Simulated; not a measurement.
# N2SbCs2, r2SCAN0: a self-consistent calculation at fixed positions

Program: an electronic-structure code (development build), plane waves with its own PAW datasets. The cell is a known structure type with other elements put in, at an estimated volume. It was generated, and needn't be a real material.

## Input

Lengths are in Å, energies in eV and positions fractional. Keys for the starting density, mixing and convergence are left out.

```yaml
crystal:
  lattice:
    - [0.0, 4.336383, 0.0]
    - [4.336383, 0.0, 0.0]
    - [2.168192, 2.168192, -6.869866]
  atoms:
    - { symbol: "N", position: [0.25, 0.75, 0.5] }
    - { symbol: "N", position: [0.75, 0.25, 0.5] }
    - { symbol: Sb, position: [0.0, 0.0, 0.0] }
    - { symbol: Cs, position: [0.344, 0.344, 0.312] }
    - { symbol: Cs, position: [0.656, 0.656, 0.688] }
kpoints:
  mp_grid: { grid: [3, 3, 2], shift: [0, 0, 0] }
magnetization:
  spin_polarized: false
scf:
  occupations: { method: gaussian, width: 0.0353 }
hamiltonian:
  pseudopotentials: { kind: paw }
  xc: r2scan0
basis:
  ecutwfc: 500
```

## Result

The hybrid ran on the mesh above. Its free energy and density were then corrected to a 4×4×3 mesh, by adding the change that an r2SCAN run showed between the two meshes.

- Free energy: -18626.2379 eV per cell, -3725.2476 eV per atom (its zero depends on the PAW datasets)
- Valence electrons: 43
- k-points at the start of the run: 8
- Spin: not polarised

Electrons near each atom are the smooth valence density's integral over a sphere (radii in Å: N 1.02, Sb 1.40, Cs 1.40). The spheres may overlap, only waves up to 11 Å⁻¹ are summed, and the values aren't ionic charges.

| Atom | Electrons |
|---|---|
| N 1 | 4.43 |
| N 2 | 4.43 |
| Sb 3 | 12.77 |
| Cs 4 | 6.77 |
| Cs 5 | 6.77 |

Long-wave Fourier components of the smooth valence density, as its integral over the cell times exp(-iG·r), in electrons:

| h k l | d, Å | Re | Im |
|---|---|---|---|
| 0 0 1 | 6.870 | -1.64 | 0.00 |
| 0 1 0 | 4.135 | 5.43 | 0.00 |
| 0 1 1 | 4.135 | 5.44 | 0.00 |
| 1 0 0 | 4.135 | 5.43 | 0.00 |
| 1 0 1 | 4.135 | 5.44 | 0.00 |
| 0 0 2 | 3.435 | 11.7 | 0.00 |
| 0 1 2 | 3.149 | 15.5 | 0.00 |
| 1 0 2 | 3.149 | 15.5 | 0.00 |
| 0 1 -1 | 3.149 | 15.5 | 0.00 |
| 1 0 -1 | 3.149 | 15.5 | 0.00 |
| 1 -1 0 | 3.066 | 8.27 | 0.00 |
| 1 1 1 | 3.066 | 8.28 | 0.00 |
| 1 1 0 | 2.800 | 12.6 | 0.00 |
| 1 1 2 | 2.800 | 12.6 | 0.00 |

This state isn't known to be the ground state.
